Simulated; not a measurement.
# RuRe, r2SCAN: a self-consistent calculation at fixed positions

Program: an electronic-structure code (development build), plane waves with its own PAW datasets. The cell is a known structure type with other elements put in, then strained and with its atoms displaced. It was generated, and needn't be a real material.

## Input

Lengths are in Å, energies in eV and positions fractional. Keys for the starting density, mixing and convergence are left out.

```yaml
crystal:
  lattice:
    - [3.094939, 0.008576, 0.04731]
    - [0.008576, 3.003762, -0.03242]
    - [0.04731, -0.03242, 2.92364]
  atoms:
    - { symbol: Ru, position: [0.953283, 0.048508, 0.995216] }
    - { symbol: Re, position: [0.538158, 0.487661, 0.487939] }
kpoints:
  mp_grid: { grid: [6, 6, 6], shift: [0.0, 0.5, 0.0] }
magnetization:
  spin_polarized: false
scf:
  occupations: { method: fermi_dirac }
  lower_state_search: "off"
hamiltonian:
  pseudopotentials: { kind: paw }
  xc: r2scan
basis:
  ecutwfc: 500
```

## Result

- Free energy: -16770.0008 eV per cell, -8385.0004 eV per atom (its zero depends on the PAW datasets)
- Energy extrapolated to zero smearing: -16769.9593 eV per cell
- Valence electrons: 31
- k-points at the start of the run: 108
- Spin: not polarised

Electrons near each atom are the smooth valence density's integral over a sphere (radii in Å: Ru 1.40, Re 1.40). The spheres may overlap, only waves up to 11 Å⁻¹ are summed, and the values aren't ionic charges.

| Atom | Electrons |
|---|---|
| Ru 1 | 15.90 |
| Re 2 | 14.19 |

Long-wave Fourier components of the smooth valence density, as its integral over the cell times exp(-iG·r), in electrons:

| h k l | d, Å | Re | Im |
|---|---|---|---|
| 1 0 0 | 3.094 | 1.22 | 4.98 |
| 0 1 0 | 3.003 | 1.00 | -3.60 |
| 0 0 1 | 2.922 | 1.46 | -0.33 |
| 1 1 0 | 2.162 | 11.6 | -0.91 |
| 1 0 1 | 2.159 | 11.3 | 1.22 |
| 1 -1 0 | 2.148 | 10.2 | 2.02 |
| 0 1 -1 | 2.118 | 11.0 | -2.07 |
| 1 0 -1 | 2.092 | 10.6 | 0.08 |
| 0 1 1 | 2.072 | 10.6 | -0.92 |
| 1 -1 1 | 1.763 | 0.26 | 3.50 |
| 1 1 1 | 1.743 | 1.04 | 0.36 |
| 1 1 -1 | 1.733 | 1.11 | 0.62 |
| 1 -1 -1 | 1.700 | 0.55 | 3.47 |
| 2 0 0 | 1.547 | 4.92 | 0.71 |

This state isn't known to be the ground state.
